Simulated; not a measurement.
# Zn2Br4, PBE: a self-consistent calculation at fixed positions

Program: an electronic-structure code (development build), plane waves with its own PAW datasets. The cell is a known structure type with other elements put in, at an estimated volume. It was generated, and needn't be a real material.

## Input

Lengths are in Å, energies in eV and positions fractional. Keys for the starting density, mixing and convergence are left out.

```yaml
crystal:
  lattice:
    - [5.976054, 0.0, 0.0]
    - [0.0, 6.903909, 0.0]
    - [0.0, 0.0, 3.413461]
  atoms:
    - { symbol: Zn, position: [0.0, 0.0, 0.0] }
    - { symbol: Zn, position: [0.5, 0.5, 0.5] }
    - { symbol: Br, position: [0.1614, 0.3725, 0.0] }
    - { symbol: Br, position: [0.8386, 0.6275, 0.0] }
    - { symbol: Br, position: [0.6614, 0.1275, 0.5] }
    - { symbol: Br, position: [0.3386, 0.8725, 0.5] }
kpoints:
  mp_grid: { grid: [3, 3, 5], shift: [0.5, 0.0, 0.5] }
magnetization:
  spin_polarized: false
scf:
  occupations: { method: fermi_dirac }
  lower_state_search: "off"
hamiltonian:
  pseudopotentials: { kind: paw }
  xc: pbe
basis:
  ecutwfc: 420
```

## Result

- Free energy: -17771.7634 eV per cell, -2961.9606 eV per atom (its zero depends on the PAW datasets)
- Energy extrapolated to zero smearing: -17771.7610 eV per cell
- Valence electrons: 52
- k-points at the start of the run: 12
- Spin: not polarised

Electrons near each atom are the smooth valence density's integral over a sphere (radii in Å: Zn 1.40, Br 1.40). The spheres may overlap, only waves up to 11 Å⁻¹ are summed, and the values aren't ionic charges.

| Atom | Electrons |
|---|---|
| Zn 1 | 10.79 |
| Zn 2 | 10.79 |
| Br 3 | 6.10 |
| Br 4 | 6.10 |
| Br 5 | 6.10 |
| Br 6 | 6.10 |

Long-wave Fourier components of the smooth valence density, as its integral over the cell times exp(-iG·r), in electrons:

| h k l | d, Å | Re | Im |
|---|---|---|---|
| 1 1 0 | 4.518 | 12.8 | 0.00 |
| 1 -1 0 | 4.518 | 12.8 | 0.00 |
| 0 2 0 | 3.452 | 17.3 | 0.00 |
| 0 1 1 | 3.060 | 8.80 | 0.00 |
| 0 1 -1 | 3.060 | 8.80 | 0.00 |
| 1 2 0 | 2.989 | 9.69 | 0.00 |
| 1 -2 0 | 2.989 | -9.69 | 0.00 |
| 2 0 0 | 2.988 | 11.5 | 0.00 |
| 1 0 1 | 2.964 | 22.4 | 0.00 |
| 1 0 -1 | 2.964 | 22.4 | 0.00 |
| 2 1 0 | 2.742 | -6.07 | 0.00 |
| 2 -1 0 | 2.742 | 6.07 | 0.00 |
| 1 1 1 | 2.724 | -5.70 | 0.00 |
| 1 1 -1 | 2.724 | -5.70 | 0.00 |

This state isn't known to be the ground state.
